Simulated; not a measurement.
# Si2Cs2Ag2, PBE: a self-consistent calculation at fixed positions

Program: an electronic-structure code (development build), plane waves with its own PAW datasets. The cell is a known structure type with other elements put in, then strained and with its atoms displaced. It was generated, and needn't be a real material.

## Input

Lengths are in Å, energies in eV and positions fractional. Keys for the starting density, mixing and convergence are left out.

```yaml
crystal:
  lattice:
    - [4.7005, -0.047779, 0.072819]
    - [-2.391628, 4.098325, 0.008187]
    - [0.126332, 0.089339, 8.127604]
  atoms:
    - { symbol: Si, position: [0.373418, 0.683077, 0.777227] }
    - { symbol: Si, position: [0.70154, 0.373732, 0.260954] }
    - { symbol: Cs, position: [0.019274, 0.018896, 0.006945] }
    - { symbol: Cs, position: [0.031092, 0.021319, 0.504922] }
    - { symbol: Ag, position: [0.404606, 0.725086, 0.266294] }
    - { symbol: Ag, position: [0.670985, 0.333236, 0.759435] }
kpoints:
  mp_grid: { grid: [5, 5, 3], shift: [0.0, 0.5, 0.5] }
magnetization:
  spin_polarized: false
scf:
  occupations: { method: fermi_dirac, width: 0.0801 }
  lower_state_search: "off"
hamiltonian:
  pseudopotentials: { kind: paw }
  xc: pbe
basis:
  ecutwfc: 420
```

## Result

- Free energy: -27790.3237 eV per cell, -4631.7206 eV per atom (its zero depends on the PAW datasets)
- Energy extrapolated to zero smearing: -27790.2646 eV per cell
- Valence electrons: 64
- k-points at the start of the run: 38
- Spin: not polarised

Electrons near each atom are the smooth valence density's integral over a sphere (radii in Å: Si 1.40, Cs 1.40, Ag 1.40). The spheres may overlap, only waves up to 11 Å⁻¹ are summed, and the values aren't ionic charges.

| Atom | Electrons |
|---|---|
| Si 1 | 3.01 |
| Si 2 | 3.02 |
| Cs 3 | 6.76 |
| Cs 4 | 6.75 |
| Ag 5 | 18.09 |
| Ag 6 | 18.08 |

Long-wave Fourier components of the smooth valence density, as its integral over the cell times exp(-iG·r), in electrons:

| h k l | d, Å | Re | Im |
|---|---|---|---|
| 0 0 1 | 8.123 | -0.42 | -0.08 |
| 1 -1 0 | 4.107 | -6.39 | 0.56 |
| 0 1 0 | 4.073 | -2.55 | 1.01 |
| 0 0 2 | 4.062 | -24.1 | 5.08 |
| 1 0 0 | 4.034 | -12.1 | 3.70 |
| 1 -1 1 | 3.689 | 22.2 | -2.69 |
| 0 1 1 | 3.674 | 23.5 | -6.25 |
| 1 0 1 | 3.669 | -17.1 | 5.80 |
| 1 -1 -1 | 3.642 | -21.9 | -0.18 |
| 0 1 -1 | 3.609 | -23.8 | 2.68 |
| 1 0 -1 | 3.559 | 18.3 | -2.67 |
| 1 0 2 | 2.918 | 22.4 | -8.57 |
| 1 -1 2 | 2.911 | 16.7 | -3.11 |
| 0 1 2 | 2.909 | 13.1 | -3.93 |

This state isn't known to be the ground state.
